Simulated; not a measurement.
# CaF6Ti, a composed functional: a self-consistent calculation at fixed positions

Program: an electronic-structure code (development build), plane waves with its own PAW datasets. The cell matches entry 1533036 of the Crystallography Open Database, at 1.022 times its volume per atom.

## Input

Lengths are in Å, energies in eV and positions fractional. Keys for the starting density, mixing and convergence are left out.

```yaml
crystal:
  lattice:
    - [2.90650308, 1.6780661, 4.74629788]
    - [-2.90650308, 1.6780661, 4.74629788]
    - [0.0, -3.35614228, 4.74629788]
  atoms:
    - { symbol: Ca, position: [0.5, 0.5, 0.5] }
    - { symbol: F, position: [0.234, 0.724, 0.234] }
    - { symbol: F, position: [0.234, 0.234, 0.724] }
    - { symbol: F, position: [0.724, 0.234, 0.234] }
    - { symbol: F, position: [0.766, 0.276, 0.766] }
    - { symbol: F, position: [0.276, 0.766, 0.766] }
    - { symbol: F, position: [0.766, 0.766, 0.276] }
    - { symbol: Ti, position: [0.0, 0.0, 0.0] }
kpoints:
  mp_grid: { grid: [4, 4, 4], shift: [0.0, 0.0, 0.0] }
magnetization:
  spin_polarized: false
scf:
  occupations: { method: fermi_dirac }
  lower_state_search: "off"
hamiltonian:
  pseudopotentials: { kind: paw }
  xc: { exchange: b88, correlation: pbe }
basis:
  ecutwfc: 420
```

## Result

- Free energy: -9197.3074 eV per cell, -1149.6634 eV per atom (its zero depends on the PAW datasets)
- Energy extrapolated to zero smearing: -9197.3074 eV per cell
- Valence electrons: 64
- k-points at the start of the run: 13
- Spin: not polarised

Electrons near each atom are the smooth valence density's integral over a sphere (radii in Å: Ca 1.40, F 0.96, Ti 1.40). The spheres may overlap, only waves up to 11 Å⁻¹ are summed, and the values aren't ionic charges.

| Atom | Electrons |
|---|---|
| Ca 1 | 8.69 |
| F 2 | 6.72 |
| F 3 | 6.72 |
| F 4 | 6.72 |
| F 5 | 6.72 |
| F 6 | 6.72 |
| F 7 | 6.72 |
| Ti 8 | 11.65 |

Long-wave Fourier components of the smooth valence density, as the integral over the cell of the density times exp(-iG·r), in electrons:

| h k l | d, Å | Re | Im |
|---|---|---|---|
| 0 1 0 | 4.746 | 2.13 | 0.00 |
| 1 0 0 | 4.746 | 2.13 | 0.00 |
| 0 0 1 | 4.746 | 2.13 | 0.00 |
| 1 1 1 | 4.746 | 15.6 | 0.00 |
| 1 1 0 | 4.110 | 27.3 | 0.00 |
| 0 1 1 | 4.110 | 27.3 | 0.00 |
| 1 0 1 | 4.110 | 27.3 | 0.00 |
| 1 -1 0 | 2.906 | 1.56 | 0.00 |
| 0 1 -1 | 2.906 | 1.56 | 0.00 |
| 1 0 -1 | 2.906 | 1.56 | 0.00 |
| 1 2 1 | 2.906 | 2.42 | 0.00 |
| 2 1 1 | 2.906 | 2.42 | 0.00 |
| 1 1 2 | 2.906 | 2.42 | 0.00 |
| 1 -1 1 | 2.479 | -2.30 | 0.00 |

This state isn't known to be the ground state.
